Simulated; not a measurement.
# In2Al2La, a composed functional: a self-consistent calculation at fixed positions

Program: an electronic-structure code (development build), plane waves with its own PAW datasets. The cell is a known structure type with other elements put in, then strained and with its atoms displaced. It was generated, and needn't be a real material.

## Input

Lengths are in Å, energies in eV and positions fractional. Keys for the starting density, mixing and convergence are left out.

```yaml
crystal:
  lattice:
    - [2.233454, 4.034699, -0.071748]
    - [-2.25933, 4.049639, 0.043575]
    - [-0.188215, -0.026546, 7.33319]
  atoms:
    - { symbol: In, position: [0.32592, 0.322551, 0.267057] }
    - { symbol: In, position: [0.660554, 0.667233, 0.734183] }
    - { symbol: Al, position: [0.329427, 0.317354, 0.651956] }
    - { symbol: Al, position: [0.679369, 0.652179, 0.357022] }
    - { symbol: La, position: [0.021573, 0.955051, 0.987794] }
kpoints:
  mp_grid: { grid: [5, 5, 3], shift: [0.5, 0.0, 0.5] }
magnetization:
  spin_polarized: false
scf:
  occupations: { method: methfessel_paxton, width: 0.1697 }
  lower_state_search: "off"
hamiltonian:
  pseudopotentials: { kind: paw }
  xc: { exchange: r2scan, correlation: pbe }
basis:
  ecutwfc: 500
```

## Result

- Free energy: -18568.6288 eV per cell, -3713.7258 eV per atom (its zero depends on the PAW datasets)
- Energy extrapolated to zero smearing: -18568.6287 eV per cell
- Valence electrons: 43
- k-points at the start of the run: 38
- Spin: not polarised

Electrons near each atom are the smooth valence density's integral over a sphere (radii in Å: In 1.40, Al 1.40, La 1.40). The spheres may overlap, only waves up to 11 Å⁻¹ are summed, and the values aren't ionic charges.

| Atom | Electrons |
|---|---|
| In 1 | 11.66 |
| In 2 | 11.71 |
| Al 3 | 1.97 |
| Al 4 | 1.94 |
| La 5 | 8.15 |

Long-wave Fourier components of the smooth valence density, as its integral over the cell times exp(-iG·r), in electrons:

| h k l | d, Å | Re | Im |
|---|---|---|---|
| 0 0 1 | 7.326 | 3.81 | 0.77 |
| 1 1 0 | 4.042 | -5.51 | 0.04 |
| 0 1 0 | 3.935 | -4.32 | 1.24 |
| 1 0 0 | 3.913 | -4.53 | -1.15 |
| 0 0 2 | 3.663 | -12.7 | 1.00 |
| 1 1 -1 | 3.550 | -6.87 | -0.54 |
| 0 1 1 | 3.528 | -8.01 | 1.46 |
| 1 1 1 | 3.528 | 19.7 | 2.17 |
| 1 0 -1 | 3.523 | 19.8 | -0.32 |
| 0 1 -1 | 3.409 | 19.6 | 1.45 |
| 1 0 1 | 3.384 | -7.45 | -0.89 |
| 1 0 -2 | 2.741 | 8.06 | -0.72 |
| 0 1 2 | 2.738 | 11.6 | 1.60 |
| 1 1 -2 | 2.724 | 12.6 | 0.72 |

This state isn't known to be the ground state.
